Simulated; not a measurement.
# Ta2Na2Sb2, r2SCAN: a self-consistent calculation at fixed positions

Program: an electronic-structure code (development build), plane waves with its own PAW datasets. The cell is a known structure type with other elements put in, then strained and with its atoms displaced. It was generated, and needn't be a real material.

## Input

Lengths are in Å, energies in eV and positions fractional. Keys for the starting density, mixing and convergence are left out.

```yaml
crystal:
  lattice:
    - [4.561144, -0.005855, 0.011007]
    - [-0.005855, 4.584921, 0.009591]
    - [0.018073, 0.015747, 7.46381]
  atoms:
    - { symbol: Ta, position: [0.971744, 0.003293, 0.001864] }
    - { symbol: Ta, position: [0.457884, 0.486054, 0.998306] }
    - { symbol: Na, position: [0.489624, 0.016025, 0.641277] }
    - { symbol: Na, position: [0.009785, 0.492361, 0.350369] }
    - { symbol: Sb, position: [0.47027, 0.048976, 0.220437] }
    - { symbol: Sb, position: [0.002972, 0.463548, 0.749146] }
kpoints:
  mp_grid: { grid: [4, 4, 3], shift: [0.5, 0.0, 0.5] }
magnetization:
  spin_polarized: false
scf:
  occupations: { method: gaussian, width: 0.0139 }
  lower_state_search: "off"
hamiltonian:
  pseudopotentials: { kind: paw }
  xc: r2scan
basis:
  ecutwfc: 500
```

## Result

- Free energy: -35863.9054 eV per cell, -5977.3176 eV per atom (its zero depends on the PAW datasets)
- Energy extrapolated to zero smearing: -35863.9050 eV per cell
- Valence electrons: 74
- k-points at the start of the run: 24
- Spin: not polarised

Electrons near each atom are the smooth valence density's integral over a sphere (radii in Å: Ta 1.40, Na 1.40, Sb 1.40). The spheres may overlap, only waves up to 11 Å⁻¹ are summed, and the values aren't ionic charges.

| Atom | Electrons |
|---|---|
| Ta 1 | 10.97 |
| Ta 2 | 11.03 |
| Na 3 | 8.27 |
| Na 4 | 8.30 |
| Sb 5 | 13.38 |
| Sb 6 | 13.25 |

Long-wave Fourier components of the smooth valence density, as its integral over the cell times exp(-iG·r), in electrons:

| h k l | d, Å | Re | Im |
|---|---|---|---|
| 0 0 1 | 7.464 | 15.2 | -0.03 |
| 0 1 0 | 4.585 | -0.30 | -8.39 |
| 1 0 0 | 4.561 | 0.43 | -4.17 |
| 0 1 1 | 3.914 | 1.23 | -10.1 |
| 1 0 1 | 3.900 | -3.27 | 8.83 |
| 0 1 -1 | 3.899 | 2.16 | 8.30 |
| 1 0 -1 | 3.884 | 0.17 | -9.87 |
| 0 0 2 | 3.732 | -7.62 | -4.16 |
| 1 -1 0 | 3.238 | -17.3 | 0.08 |
| 1 1 0 | 3.229 | -18.9 | 3.06 |
| 1 -1 1 | 2.971 | 14.3 | 1.19 |
| 1 1 1 | 2.971 | 21.6 | 3.47 |
| 1 -1 -1 | 2.970 | 24.1 | 2.54 |
| 1 1 -1 | 2.957 | 16.0 | 3.03 |

This state isn't known to be the ground state.
